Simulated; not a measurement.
# Au, a composed functional: a self-consistent calculation at fixed positions

Program: an electronic-structure code (development build), plane waves with its own PAW datasets. The system is an isolated atom, molecule or cluster in a periodic box.

## Input

Lengths are in Å, energies in eV and positions fractional. Keys for the starting density, mixing and convergence are left out.

```yaml
crystal:
  lattice:
    - [11.52927, 0.0, 0.0]
    - [0.0, 10.468099, 0.0]
    - [0.0, 0.0, 8.752593]
  atoms:
    - { symbol: Au, position: [0.760447, 0.655171, 0.389241] }
kpoints:
  mp_grid: { grid: [1, 1, 1], shift: [0.0, 0.0, 0.0] }
magnetization:
  spin_polarized: false
scf:
  occupations: { method: fermi_dirac }
  lower_state_search: "off"
hamiltonian:
  pseudopotentials: { kind: paw }
  xc:
    exchange: { pbe: { weight: 1.0, kappa: 0.774, mu: 0.2076 } }
    correlation: pbe
basis:
  ecutwfc: 420
```

## Result

- Free energy: -13126.1116 eV per cell, -13126.1116 eV per atom (its zero depends on the PAW datasets)
- Energy extrapolated to zero smearing: -13126.0422 eV per cell
- Valence electrons: 19
- k-points at the start of the run: 1
- Spin: not polarised

Electrons near each atom are the smooth valence density's integral over a sphere (radii in Å: Au 1.40). The spheres may overlap, only waves up to 11 Å⁻¹ are summed, and the values aren't ionic charges.

| Atom | Electrons |
|---|---|
| Au 1 | 17.55 |

Long-wave Fourier components of the smooth valence density, as its integral over the cell times exp(-iG·r), in electrons:

| h k l | d, Å | Re | Im |
|---|---|---|---|
| 1 0 0 | 11.529 | 1.20 | 18.3 |
| 0 1 0 | 10.468 | -10.2 | 15.0 |
| 0 0 1 | 8.753 | -13.7 | -11.4 |
| 1 1 0 | 7.750 | -15.1 | -8.87 |
| 1 -1 0 | 7.750 | 13.8 | -10.8 |
| 1 0 1 | 6.971 | 10.2 | -13.9 |
| 1 0 -1 | 6.971 | -11.9 | -12.5 |
| 0 1 1 | 6.715 | 16.4 | -4.71 |
| 0 1 -1 | 6.715 | -1.71 | -17.0 |
| 1 1 1 | 5.802 | 5.58 | 15.5 |
| 1 1 -1 | 5.802 | 16.3 | -2.73 |
| 1 -1 1 | 5.802 | -16.5 | -0.57 |
| 1 -1 -1 | 5.802 | -3.50 | 16.1 |
| 2 0 0 | 5.765 | -16.4 | 2.16 |

This state isn't known to be the ground state.
